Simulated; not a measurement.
# Ni2Cs2F6, r2SCAN +U: a self-consistent calculation at fixed positions

Program: an electronic-structure code (development build), plane waves with its own PAW datasets. The cell matches entry 1527099 of the Crystallography Open Database, at 0.960 times its volume per atom.

## Input

Lengths are in Å, energies in eV and positions fractional. Keys for the starting density, mixing and convergence are left out.

```yaml
crystal:
  lattice:
    - [6.15177149, 0.0, 0.0]
    - [-3.07588574, 5.32758603, 0.0]
    - [0.0, 0.0, 5.15442688]
  atoms:
    - { symbol: Ni, position: [0.0, 0.0, 0.0], spin: 2.0 }
    - { symbol: Ni, position: [0.0, 0.0, 0.5], spin: 2.0 }
    - { symbol: Cs, position: [0.3333, 0.6667, 0.75] }
    - { symbol: Cs, position: [0.6666, 0.3333, 0.25] }
    - { symbol: F, position: [0.8569, 0.7138, 0.25] }
    - { symbol: F, position: [0.1431, 0.8569, 0.75] }
    - { symbol: F, position: [0.2862, 0.1431, 0.25] }
    - { symbol: F, position: [0.1431, 0.2862, 0.75] }
    - { symbol: F, position: [0.8569, 0.1431, 0.25] }
    - { symbol: F, position: [0.7138, 0.8569, 0.75] }
kpoints:
  mp_grid: { grid: [4, 4, 4], shift: [0.0, 0.0, 0.0] }
magnetization:
  spin_polarized: true
scf:
  occupations: { method: fermi_dirac }
hamiltonian:
  pseudopotentials: { kind: paw }
  xc: r2scan
  hubbard:
    projectors: all-electron-ortho-atomic
    sites: [{ species: Ni, l: d, u_eff: 2.72 }]
basis:
  ecutwfc: 500
```

## Result

- Free energy: -27914.7747 eV per cell, -2791.4775 eV per atom (its zero depends on the PAW datasets)
- Energy extrapolated to zero smearing: -27914.7747 eV per cell
- Valence electrons: 96
- k-points at the start of the run: 21
- Spin: collinear
- Total spin moment of the cell: about 4.0 μB

Electrons near each atom are the smooth valence density's integral over a sphere (radii in Å: Ni 1.38, Cs 1.40, F 0.96). The spheres may overlap, only waves up to 11 Å⁻¹ are summed, and the values aren't ionic charges. The spin moments are the program's own, from other spheres that don't overlap.

| Atom | Electrons | Spin moment, μB |
|---|---|---|
| Ni 1 | 17.78 | 1.70 |
| Ni 2 | 17.78 | 1.70 |
| Cs 3 | 7.33 | 0.01 |
| Cs 4 | 7.33 | 0.01 |
| F 5 | 6.87 | 0.07 |
| F 6 | 6.87 | 0.07 |
| F 7 | 6.87 | 0.07 |
| F 8 | 6.87 | 0.07 |
| F 9 | 6.87 | 0.07 |
| F 10 | 6.87 | 0.07 |

Long-wave Fourier components of the smooth valence density, as its integral over the cell times exp(-iG·r), in electrons:

| h k l | d, Å | Re | Im |
|---|---|---|---|
| 1 -1 0 | 5.328 | 39.2 | 0.00 |
| 1 0 0 | 5.328 | 39.2 | 0.00 |
| 0 1 0 | 5.328 | 39.2 | 0.00 |
| 1 -1 1 | 3.704 | -14.7 | 0.00 |
| 1 -1 -1 | 3.704 | 14.7 | 0.00 |
| 1 0 1 | 3.704 | 14.7 | 0.00 |
| 1 0 -1 | 3.704 | -14.7 | 0.00 |
| 0 1 1 | 3.704 | -14.7 | 0.00 |
| 0 1 -1 | 3.704 | 14.7 | 0.00 |
| 2 -1 0 | 3.076 | 24.6 | 0.00 |
| 1 1 0 | 3.076 | 24.6 | 0.00 |
| 1 -2 0 | 3.076 | 24.6 | 0.00 |
| 2 -2 0 | 2.664 | 9.39 | 0.00 |
| 2 0 0 | 2.664 | 9.39 | 0.00 |

This state isn't known to be the ground state.
